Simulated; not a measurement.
# K2RuO2, a composed functional: a self-consistent calculation at fixed positions

Program: an electronic-structure code (development build), plane waves with its own PAW datasets. The cell is a known structure type with other elements put in, at an estimated volume. It was generated, and needn't be a real material.

## Input

Lengths are in Å, energies in eV and positions fractional. Keys for the starting density, mixing and convergence are left out.

```yaml
crystal:
  lattice:
    - [0.0, 3.946453, 0.0]
    - [3.946453, 0.0, 0.0]
    - [1.973226, 1.973226, -6.408892]
  atoms:
    - { symbol: K, position: [0.6574, 0.6574, 0.6852] }
    - { symbol: K, position: [0.3426, 0.3426, 0.3148] }
    - { symbol: Ru, position: [0.0, 0.0, 0.0], spin: 2.0 }
    - { symbol: O, position: [0.8686, 0.8686, 0.2628] }
    - { symbol: O, position: [0.1314, 0.1314, 0.7372] }
kpoints:
  mp_grid: { grid: [3, 3, 2], shift: [0, 0, 0] }
magnetization:
  spin_polarized: true
scf:
  occupations: { method: fermi_dirac }
hamiltonian:
  pseudopotentials: { kind: paw }
  xc:
    exchange: pbe
    correlation: pbe
    exx: [{ coeff: 0.179, omega: 0.803 }, { coeff: 0.03 }]
basis:
  ecutwfc: 420
```

## Result

The hybrid ran on the mesh above. Its free energy and density were then corrected to a 5×5×3 mesh, by adding the change that a PBE run showed between the two meshes.

- Free energy: -10090.0689 eV per cell, -2018.0138 eV per atom (its zero depends on the PAW datasets)
- Valence electrons: 46
- k-points at the start of the run: 8
- Spin: collinear, with every site's spin moment under 0.01 μB

Electrons near each atom are the smooth valence density's integral over a sphere (radii in Å: K 1.40, Ru 1.40, O 0.95). The spheres may overlap, only waves up to 11 Å⁻¹ are summed, and the values aren't ionic charges.

| Atom | Electrons |
|---|---|
| K 1 | 7.88 |
| K 2 | 7.88 |
| Ru 3 | 16.40 |
| O 4 | 5.81 |
| O 5 | 5.81 |

Long-wave Fourier components of the smooth valence density, as its integral over the cell times exp(-iG·r), in electrons:

| h k l | d, Å | Re | Im |
|---|---|---|---|
| 0 0 1 | 6.409 | 7.38 | 0.00 |
| 0 1 0 | 3.772 | 11.5 | 0.00 |
| 0 1 1 | 3.772 | 11.5 | 0.00 |
| 1 0 0 | 3.772 | 11.5 | 0.00 |
| 1 0 1 | 3.772 | 11.5 | 0.00 |
| 0 0 2 | 3.204 | -6.16 | 0.00 |
| 0 1 2 | 2.899 | 12.0 | 0.00 |
| 0 1 -1 | 2.899 | 12.0 | 0.00 |
| 1 0 2 | 2.899 | 12.0 | 0.00 |
| 1 0 -1 | 2.899 | 12.0 | 0.00 |
| 1 1 1 | 2.791 | 26.7 | 0.00 |
| 1 -1 0 | 2.791 | 26.7 | 0.00 |
| 1 1 0 | 2.558 | 3.80 | 0.00 |
| 1 1 2 | 2.558 | 3.80 | 0.00 |

This state isn't known to be the ground state.
